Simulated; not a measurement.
# La2Rh4, a composed functional: a self-consistent calculation at fixed positions

Program: an electronic-structure code (development build), plane waves with its own PAW datasets. The cell is a known structure type with other elements put in, at an estimated volume. It was generated, and needn't be a real material.

## Input

Lengths are in Å, energies in eV and positions fractional. Keys for the starting density, mixing and convergence are left out.

```yaml
crystal:
  lattice:
    - [0.0, 3.8586901, 3.8586901]
    - [3.8586901, 0.0, 3.8586901]
    - [3.8586901, 3.8586901, 0.0]
  atoms:
    - { symbol: La, position: [0.0, 0.0, 0.0] }
    - { symbol: La, position: [0.25, 0.25, 0.25] }
    - { symbol: Rh, position: [0.625, 0.625, 0.625], spin: 1.0 }
    - { symbol: Rh, position: [0.125, 0.625, 0.625], spin: 1.0 }
    - { symbol: Rh, position: [0.625, 0.625, 0.125], spin: 1.0 }
    - { symbol: Rh, position: [0.625, 0.125, 0.625], spin: 1.0 }
kpoints:
  mp_grid: { grid: [2, 2, 2], shift: [0, 0, 0] }
magnetization:
  spin_polarized: true
scf:
  occupations: { method: fermi_dirac }
hamiltonian:
  pseudopotentials: { kind: paw }
  xc:
    exchange: pbe
    correlation: pbe
    exx: { coeff: 0.154, omega: 0.158 }
basis:
  ecutwfc: 420
```

## Result

The hybrid ran on the mesh above. Its free energy and density were then corrected to a 4×4×4 mesh, by adding the change that a PBE run showed between the two meshes.

- Free energy: -38126.1156 eV per cell, -6354.3526 eV per atom (its zero depends on the PAW datasets)
- Valence electrons: 90
- k-points at the start of the run: 3
- Spin: collinear
- Total spin moment of the cell: about 0.4 μB

Electrons near each atom are the smooth valence density's integral over a sphere (radii in Å: La 1.40, Rh 1.40). The spheres may overlap, only waves up to 11 Å⁻¹ are summed, and the values aren't ionic charges. The spin moments are the program's own, from other spheres that don't overlap.

| Atom | Electrons | Spin moment, μB |
|---|---|---|
| La 1 | 8.29 | -0.02 |
| La 2 | 8.29 | -0.02 |
| Rh 3 | 16.32 | 0.11 |
| Rh 4 | 16.32 | 0.11 |
| Rh 5 | 16.32 | 0.11 |
| Rh 6 | 16.32 | 0.11 |

Long-wave Fourier components of the smooth valence density, as its integral over the cell times exp(-iG·r), in electrons:

| h k l | d, Å | Re | Im |
|---|---|---|---|
| 0 1 0 | 4.456 | -12.7 | 12.7 |
| 1 0 0 | 4.456 | -12.7 | 12.7 |
| 0 0 1 | 4.456 | -12.7 | 12.7 |
| 1 1 1 | 4.456 | -12.7 | -12.7 |
| 1 -1 0 | 2.728 | 6.51 | 0.00 |
| 0 1 -1 | 2.728 | 6.51 | 0.00 |
| 1 0 -1 | 2.728 | 6.51 | 0.00 |
| 1 1 2 | 2.728 | 6.51 | 0.00 |
| 1 2 1 | 2.728 | 6.51 | 0.00 |
| 2 1 1 | 2.728 | 6.51 | 0.00 |
| 1 -1 1 | 2.327 | 14.0 | -14.0 |
| 1 -1 -1 | 2.327 | 14.0 | 14.0 |
| 0 2 1 | 2.327 | 14.0 | 14.0 |
| 1 1 -1 | 2.327 | 14.0 | -14.0 |

This state isn't known to be the ground state.
